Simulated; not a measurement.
# RuAl, r2SCAN0: a self-consistent calculation at fixed positions

Program: an electronic-structure code (development build), plane waves with its own PAW datasets. The cell is strained, with displaced atoms. It was generated, and needn't be a real material.

## Input

Lengths are in Å, energies in eV and positions fractional. Keys for the starting density, mixing and convergence are left out.

```yaml
crystal:
  lattice:
    - [2.956632, 0.024159, -0.006464]
    - [0.024159, 2.946565, 0.028565]
    - [-0.006464, 0.028565, 2.968432]
  atoms:
    - { symbol: Ru, position: [0.524865, 0.481912, 0.56757], spin: 2.0 }
    - { symbol: Al, position: [0.932649, 0.972656, 0.08201] }
kpoints:
  mp_grid: { grid: [4, 4, 4], shift: [0, 0, 0] }
magnetization:
  spin_polarized: true
scf:
  occupations: { method: fermi_dirac }
hamiltonian:
  pseudopotentials: { kind: paw }
  xc: r2scan0
basis:
  ecutwfc: 500
```

## Result

The hybrid ran on the mesh above. Its free energy and density were then corrected to a 6×6×6 mesh, by adding the change that an r2SCAN run showed between the two meshes.

- Free energy: -6430.7463 eV per cell, -3215.3732 eV per atom (its zero depends on the PAW datasets)
- Valence electrons: 19
- k-points at the start of the run: 36
- Spin: collinear
- Total spin moment of the cell: about 0.1 μB

Electrons near each atom are the smooth valence density's integral over a sphere (radii in Å: Ru 1.40, Al 1.40). The spheres may overlap, only waves up to 11 Å⁻¹ are summed, and the values aren't ionic charges. The spin moments are the program's own, from other spheres that don't overlap.

| Atom | Electrons | Spin moment, μB |
|---|---|---|
| Ru 1 | 15.57 | 0.17 |
| Al 2 | 2.86 | -0.01 |

Long-wave Fourier components of the smooth valence density, as its integral over the cell times exp(-iG·r), in electrons:

| h k l | d, Å | Re | Im |
|---|---|---|---|
| 0 0 1 | 2.968 | -8.34 | 3.70 |
| 1 0 0 | 2.956 | -9.03 | 1.77 |
| 0 1 0 | 2.946 | -9.01 | -0.99 |
| 0 1 1 | 2.111 | 5.86 | -1.88 |
| 1 1 0 | 2.104 | 6.12 | -0.31 |
| 1 0 -1 | 2.099 | 5.90 | 1.57 |
| 1 0 1 | 2.090 | 5.05 | -3.36 |
| 0 1 -1 | 2.071 | 5.10 | 3.03 |
| 1 -1 0 | 2.070 | 5.73 | -1.63 |
| 1 1 1 | 1.725 | -4.06 | 1.95 |
| 1 -1 -1 | 1.711 | -4.35 | -0.78 |
| 1 1 -1 | 1.708 | -4.02 | -1.75 |
| 1 -1 1 | 1.685 | -3.34 | 2.68 |
| 0 0 2 | 1.484 | 1.88 | -2.10 |

This state isn't known to be the ground state.
